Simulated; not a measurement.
# La2, r2SCAN: a self-consistent calculation at fixed positions

Program: an electronic-structure code (development build), plane waves with its own PAW datasets. The cell is a known structure type with other elements put in, at an estimated volume. It was generated, and needn't be a real material.

## Input

Lengths are in Å, energies in eV and positions fractional. Keys for the starting density, mixing and convergence are left out.

```yaml
crystal:
  lattice:
    - [1.960942, 3.396448, 0.0]
    - [-1.960942, 3.396448, 0.0]
    - [0.0, 0.0, 6.156743]
  atoms:
    - { symbol: La, position: [0.33333, 0.33334, 0.25] }
    - { symbol: La, position: [0.66666, 0.66667, 0.75] }
kpoints:
  mp_grid: { grid: [5, 5, 3], shift: [0.0, 0.0, 0.5] }
magnetization:
  spin_polarized: false
scf:
  occupations: { method: fermi_dirac }
  lower_state_search: "off"
hamiltonian:
  pseudopotentials: { kind: paw }
  xc: r2scan
basis:
  ecutwfc: 500
```

## Result

- Free energy: -12529.2797 eV per cell, -6264.6399 eV per atom (its zero depends on the PAW datasets)
- Energy extrapolated to zero smearing: -12529.2067 eV per cell
- Valence electrons: 22
- k-points at the start of the run: 10
- Spin: not polarised

Electrons near each atom are the smooth valence density's integral over a sphere (radii in Å: La 1.40). The spheres may overlap, only waves up to 11 Å⁻¹ are summed, and the values aren't ionic charges.

| Atom | Electrons |
|---|---|
| La 1 | 8.19 |
| La 2 | 8.19 |

Long-wave Fourier components of the smooth valence density, as its integral over the cell times exp(-iG·r), in electrons:

| h k l | d, Å | Re | Im |
|---|---|---|---|
| 0 1 0 | 3.396 | -4.75 | 0.00 |
| 1 0 0 | 3.396 | -4.75 | 0.00 |
| 1 1 0 | 3.396 | -4.75 | 0.00 |
| 0 0 2 | 3.078 | -8.16 | 0.00 |
| 0 1 1 | 2.974 | -6.66 | 0.00 |
| 0 1 -1 | 2.974 | 6.66 | 0.00 |
| 1 0 1 | 2.974 | -6.66 | 0.00 |
| 1 0 -1 | 2.974 | 6.66 | 0.00 |
| 1 1 1 | 2.974 | 6.66 | 0.00 |
| 1 1 -1 | 2.974 | -6.66 | 0.00 |
| 0 1 2 | 2.281 | 2.29 | 0.00 |
| 0 1 -2 | 2.281 | 2.29 | 0.00 |
| 1 0 2 | 2.281 | 2.29 | 0.00 |
| 1 0 -2 | 2.281 | 2.29 | 0.00 |

This state isn't known to be the ground state.
